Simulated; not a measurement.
# Co2Ag2F10Ni, r2SCAN: a self-consistent calculation at fixed positions

Program: an electronic-structure code (development build), plane waves with its own PAW datasets. The cell is a crystal's, with a point defect. It was generated, and needn't be a real material.

## Input

Lengths are in Å, energies in eV and positions fractional. Keys for the starting density, mixing and convergence are left out.

```yaml
crystal:
  lattice:
    - [3.783764, 3.93183, -0.022518]
    - [3.76065, -3.909788, -0.035514]
    - [3.474251, -0.001538, -7.081175]
  atoms:
    - { symbol: Co, position: [0.983359, 0.974199, 0.02366] }
    - { symbol: Co, position: [0.979292, 0.012144, 0.499579] }
    - { symbol: Ag, position: [0.475054, 0.509457, 0.005009] }
    - { symbol: Ag, position: [0.527086, 0.497068, 0.474875] }
    - { symbol: F, position: [0.948916, 0.039231, 0.741553] }
    - { symbol: F, position: [0.03324, 0.965057, 0.250303] }
    - { symbol: F, position: [0.282992, 0.27617, 0.380389] }
    - { symbol: F, position: [0.726609, 0.713178, 0.129351] }
    - { symbol: F, position: [0.669506, 0.729534, 0.632855] }
    - { symbol: F, position: [0.308609, 0.33108, 0.881762] }
    - { symbol: F, position: [0.216674, 0.740795, 0.550104] }
    - { symbol: F, position: [0.286016, 0.814441, 0.939281] }
    - { symbol: F, position: [0.784764, 0.248688, 0.461596] }
    - { symbol: F, position: [0.724672, 0.200458, 0.047007] }
    - { symbol: Ni, position: [0.061645, 0.552448, 0.894658] }
kpoints:
  mp_grid: { grid: [4, 4, 3], shift: [0.0, 0.5, 0.0] }
magnetization:
  spin_polarized: false
scf:
  occupations: { method: fermi_dirac }
  lower_state_search: "off"
hamiltonian:
  pseudopotentials: { kind: paw }
  xc: r2scan
basis:
  ecutwfc: 500
```

## Result

- Free energy: -39405.8464 eV per cell, -2627.0564 eV per atom (its zero depends on the PAW datasets)
- Energy extrapolated to zero smearing: -39405.6588 eV per cell
- Valence electrons: 160
- k-points at the start of the run: 24
- Spin: not polarised

Electrons near each atom are the smooth valence density's integral over a sphere (radii in Å: Co 1.39, Ag 1.40, F 0.96, Ni 1.38). The spheres may overlap, only waves up to 11 Å⁻¹ are summed, and the values aren't ionic charges.

| Atom | Electrons |
|---|---|
| Co 1 | 17.25 |
| Co 2 | 17.38 |
| Ag 3 | 18.22 |
| Ag 4 | 17.92 |
| F 5 | 6.69 |
| F 6 | 6.72 |
| F 7 | 6.69 |
| F 8 | 6.75 |
| F 9 | 6.67 |
| F 10 | 6.78 |
| F 11 | 6.67 |
| F 12 | 6.76 |
| F 13 | 6.83 |
| F 14 | 6.69 |
| Ni 15 | 17.34 |

Long-wave Fourier components of the smooth valence density, as its integral over the cell times exp(-iG·r), in electrons:

| h k l | d, Å | Re | Im |
|---|---|---|---|
| 0 0 1 | 7.054 | 12.6 | 5.75 |
| 1 0 0 | 5.132 | 17.3 | -1.86 |
| 0 1 0 | 5.098 | -7.57 | 7.35 |
| 1 0 1 | 5.038 | 15.3 | -2.29 |
| 0 1 1 | 5.021 | -18.3 | -0.04 |
| 1 -1 0 | 3.921 | 51.4 | 6.68 |
| 1 1 1 | 3.770 | -15.5 | 6.56 |
| 1 0 -1 | 3.610 | -1.83 | -14.8 |
| 0 1 -1 | 3.592 | -1.70 | 16.7 |
| 0 0 2 | 3.527 | 63.8 | 12.9 |
| 1 0 2 | 3.514 | 19.6 | 5.56 |
| 0 1 2 | 3.513 | 4.45 | -21.8 |
| 1 -1 -1 | 3.432 | -2.77 | 15.8 |
| 1 -1 1 | 3.422 | -18.6 | -13.7 |

This state isn't known to be the ground state.
